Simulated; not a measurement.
# SrScGa2, PBE0 with spin-orbit coupling: a self-consistent calculation at fixed positions

Program: an electronic-structure code (development build), plane waves with its own PAW datasets. The cell is a known structure type with other elements put in, then strained and with its atoms displaced. It was generated, and needn't be a real material.

## Input

Lengths are in Å, energies in eV and positions fractional. Keys for the starting density, mixing and convergence are left out.

```yaml
crystal:
  lattice:
    - [3.68632, 0.015084, 0.015618]
    - [-1.830097, 3.089798, -0.016165]
    - [0.020964, -2.083222, 6.853247]
  atoms:
    - { symbol: Sr, position: [0.983238, 0.944926, 0.996765] }
    - { symbol: Sc, position: [0.528142, 0.014058, 0.502217] }
    - { symbol: Ga, position: [0.281131, 0.44963, 0.731647] }
    - { symbol: Ga, position: [0.789494, 0.569355, 0.29454] }
kpoints:
  mp_grid: { grid: [3, 4, 2], shift: [0, 0, 0] }
magnetization:
  noncollinear: true
  spin_orbit: true
scf:
  occupations: { method: fermi_dirac }
hamiltonian:
  pseudopotentials: { kind: paw_fr }
  xc: pbe0
basis:
  ecutwfc: 420
```

## Result

The hybrid ran on the mesh above. Its free energy and density were then corrected to a 6×6×3 mesh, by adding the change that a PBE run showed between the two meshes.

- Free energy: -13245.5553 eV per cell, -3311.3888 eV per atom (its zero depends on the PAW datasets)
- Valence electrons: 47
- k-points at the start of the run: 14
- Spin: spinor wavefunctions, with every site's spin moment under 0.01 μB

Electrons near each atom are the smooth valence density's integral over a sphere (radii in Å: Sr 1.40, Sc 1.40, Ga 1.40). The spheres may overlap, only waves up to 11 Å⁻¹ are summed, and the values aren't ionic charges.

| Atom | Electrons |
|---|---|
| Sr 1 | 8.34 |
| Sc 2 | 9.85 |
| Ga 3 | 12.29 |
| Ga 4 | 12.26 |

Long-wave Fourier components of the smooth valence density, as its integral over the cell times exp(-iG·r), in electrons:

| h k l | d, Å | Re | Im |
|---|---|---|---|
| 0 0 1 | 6.847 | -6.02 | 0.69 |
| 0 0 2 | 3.424 | -5.42 | 2.99 |
| 1 0 0 | 3.144 | -1.16 | 1.50 |
| 1 -1 0 | 3.115 | 4.58 | -1.59 |
| 0 1 -1 | 3.065 | -5.20 | 1.95 |
| 1 0 -1 | 3.033 | -6.90 | 1.86 |
| 1 -1 1 | 3.026 | -6.62 | 2.72 |
| 0 1 0 | 2.961 | -6.27 | 2.00 |
| 1 0 1 | 2.709 | 25.5 | -5.62 |
| 1 -1 -1 | 2.677 | 23.8 | -2.56 |
| 0 1 -2 | 2.659 | 26.1 | 2.64 |
| 1 -1 2 | 2.515 | -0.96 | -0.36 |
| 1 0 -2 | 2.509 | 4.27 | 0.66 |
| 0 1 1 | 2.467 | 6.82 | 0.53 |

This state isn't known to be the ground state.
